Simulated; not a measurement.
# FeNaRb2F6, PBE +U: a self-consistent calculation at fixed positions

Program: an electronic-structure code (development build), plane waves with its own PAW datasets. The cell is a known structure type with other elements put in, at an estimated volume. It was generated, and needn't be a real material.

## Input

Lengths are in Å, energies in eV and positions fractional. Keys for the starting density, mixing and convergence are left out.

```yaml
crystal:
  lattice:
    - [0.0, 4.25506454, 4.25506454]
    - [4.25506454, 0.0, 4.25506454]
    - [4.25506454, 4.25506454, 0.0]
  atoms:
    - { symbol: Fe, position: [0.0, 0.0, 0.0], spin: 5.0 }
    - { symbol: Na, position: [0.5, 0.5, 0.5] }
    - { symbol: Rb, position: [0.25, 0.25, 0.25] }
    - { symbol: Rb, position: [0.75, 0.75, 0.75] }
    - { symbol: F, position: [0.771441241, 0.228558759, 0.228558759] }
    - { symbol: F, position: [0.228558759, 0.771441241, 0.771441241] }
    - { symbol: F, position: [0.228558759, 0.771441241, 0.228558759] }
    - { symbol: F, position: [0.771441241, 0.228558759, 0.771441241] }
    - { symbol: F, position: [0.228558759, 0.228558759, 0.771441241] }
    - { symbol: F, position: [0.771441241, 0.771441241, 0.228558759] }
kpoints:
  mp_grid: { grid: [4, 4, 4], shift: [0.0, 0.0, 0.0] }
magnetization:
  spin_polarized: true
scf:
  occupations: { method: fermi_dirac, width: 0.0185 }
hamiltonian:
  pseudopotentials: { kind: paw }
  xc: pbe
  hubbard:
    projectors: all-electron-ortho-atomic
    sites: [{ species: Fe, l: d, u_eff: 6.34 }]
basis:
  ecutwfc: 420
```

## Result

- Free energy: -17359.3502 eV per cell, -1735.9350 eV per atom (its zero depends on the PAW datasets)
- Energy extrapolated to zero smearing: -17359.3502 eV per cell
- Valence electrons: 85
- k-points at the start of the run: 8
- Spin: collinear
- Total spin moment of the cell: about 5.0 μB

Electrons near each atom are the smooth valence density's integral over a sphere (radii in Å: Fe 1.40, Na 1.40, Rb 1.40, F 0.96). The spheres may overlap, only waves up to 11 Å⁻¹ are summed, and the values aren't ionic charges. The spin moments are the program's own, from other spheres that don't overlap.

| Atom | Electrons | Spin moment, μB |
|---|---|---|
| Fe 1 | 15.90 | 4.08 |
| Na 2 | 8.39 | 0.00 |
| Rb 3 | 7.46 | 0.00 |
| Rb 4 | 7.46 | 0.00 |
| F 5 | 6.73 | 0.08 |
| F 6 | 6.73 | 0.08 |
| F 7 | 6.73 | 0.08 |
| F 8 | 6.73 | 0.08 |
| F 9 | 6.73 | 0.08 |
| F 10 | 6.73 | 0.08 |

Eigenvalues of the Hubbard occupation matrices (spin up; spin down):

- Fe 1 3d: 0.99 0.99 1.00 1.00 1.00; 0.07 0.07 0.07 0.21 0.21

Long-wave Fourier components of the smooth valence density, as its integral over the cell times exp(-iG·r), in electrons:

| h k l | d, Å | Re | Im |
|---|---|---|---|
| 0 0 1 | 4.913 | 10.9 | 0.00 |
| 0 1 0 | 4.913 | 10.9 | 0.00 |
| 1 0 0 | 4.913 | 10.9 | 0.00 |
| 1 1 1 | 4.913 | 10.9 | 0.00 |
| 0 1 1 | 4.255 | 21.6 | 0.00 |
| 1 0 1 | 4.255 | 21.6 | 0.00 |
| 1 1 0 | 4.255 | 21.6 | 0.00 |
| 0 1 -1 | 3.009 | 15.8 | 0.00 |
| 1 0 -1 | 3.009 | 15.8 | 0.00 |
| 1 1 2 | 3.009 | 15.8 | 0.00 |
| 1 2 1 | 3.009 | 15.8 | 0.00 |
| 1 -1 0 | 3.009 | 15.8 | 0.00 |
| 2 1 1 | 3.009 | 15.8 | 0.00 |
| 0 1 2 | 2.566 | 2.59 | 0.00 |

This state isn't known to be the ground state.
